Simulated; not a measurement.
# Na4Cd8, r2SCAN: a self-consistent calculation at fixed positions

Program: an electronic-structure code (development build), plane waves with its own PAW datasets. The cell is a known structure type with other elements put in, at an estimated volume, with no exact symmetry. It was generated, and needn't be a real material.

## Input

Lengths are in Å, energies in eV and positions fractional. Keys for the starting density, mixing and convergence are left out.

```yaml
crystal:
  lattice:
    - [5.63302202, -0.03517131, 0.0142999]
    - [-2.84697022, 4.8451236, 0.14175093]
    - [0.0237636, 0.28573355, 9.63400087]
  atoms:
    - { symbol: Na, position: [0.320492, 0.6668, 0.568602] }
    - { symbol: Na, position: [0.692725, 0.330764, 0.064024] }
    - { symbol: Na, position: [0.32149, 0.669777, 0.922583] }
    - { symbol: Na, position: [0.673283, 0.353741, 0.427213] }
    - { symbol: Cd, position: [0.012177, 0.005364, 0.49798] }
    - { symbol: Cd, position: [0.990097, 0.012084, 0.99372] }
    - { symbol: Cd, position: [0.170304, 0.357868, 0.273353] }
    - { symbol: Cd, position: [0.809099, 0.15042, 0.740703] }
    - { symbol: Cd, position: [0.663251, 0.826448, 0.248081] }
    - { symbol: Cd, position: [0.83072, 0.661042, 0.749028] }
    - { symbol: Cd, position: [0.179865, 0.825916, 0.239867] }
    - { symbol: Cd, position: [0.354561, 0.190335, 0.763275] }
kpoints:
  mp_grid: { grid: [4, 4, 2], shift: [0.5, 0.0, 0.0] }
magnetization:
  spin_polarized: false
scf:
  occupations: { method: fermi_dirac }
  lower_state_search: "off"
hamiltonian:
  pseudopotentials: { kind: paw }
  xc: r2scan
basis:
  ecutwfc: 500
```

## Result

- Free energy: -72100.4693 eV per cell, -6008.3724 eV per atom (its zero depends on the PAW datasets)
- Energy extrapolated to zero smearing: -72100.3930 eV per cell
- Valence electrons: 196
- k-points at the start of the run: 16
- Spin: not polarised

Electrons near each atom are the smooth valence density's integral over a sphere (radii in Å: Na 1.40, Cd 1.40). The spheres may overlap, only waves up to 11 Å⁻¹ are summed, and the values aren't ionic charges.

| Atom | Electrons |
|---|---|
| Na 1 | 8.30 |
| Na 2 | 8.30 |
| Na 3 | 8.31 |
| Na 4 | 8.31 |
| Cd 5 | 18.83 |
| Cd 6 | 18.81 |
| Cd 7 | 18.92 |
| Cd 8 | 18.88 |
| Cd 9 | 18.87 |
| Cd 10 | 18.90 |
| Cd 11 | 18.88 |
| Cd 12 | 18.89 |

Long-wave Fourier components of the smooth valence density, as its integral over the cell times exp(-iG·r), in electrons:

| h k l | d, Å | Re | Im |
|---|---|---|---|
| 0 0 1 | 9.620 | -1.02 | 1.11 |
| 1 -1 0 | 4.891 | 29.1 | 2.91 |
| 1 0 0 | 4.837 | 31.3 | 1.38 |
| 0 1 0 | 4.821 | 29.7 | 0.45 |
| 0 0 2 | 4.810 | -46.9 | 5.81 |
| 0 1 1 | 4.418 | 22.9 | 3.50 |
| 1 -1 -1 | 4.406 | -21.8 | -3.74 |
| 1 0 1 | 4.383 | -21.2 | 0.01 |
| 1 -1 1 | 4.315 | 17.6 | 1.41 |
| 1 0 -1 | 4.262 | 18.4 | 4.40 |
| 0 1 -1 | 4.209 | -16.6 | -1.64 |
| 0 1 2 | 3.513 | 15.6 | -7.33 |
| 1 -1 -2 | 3.475 | 9.70 | -6.98 |
| 1 0 2 | 3.472 | 19.3 | -1.86 |

This state isn't known to be the ground state.
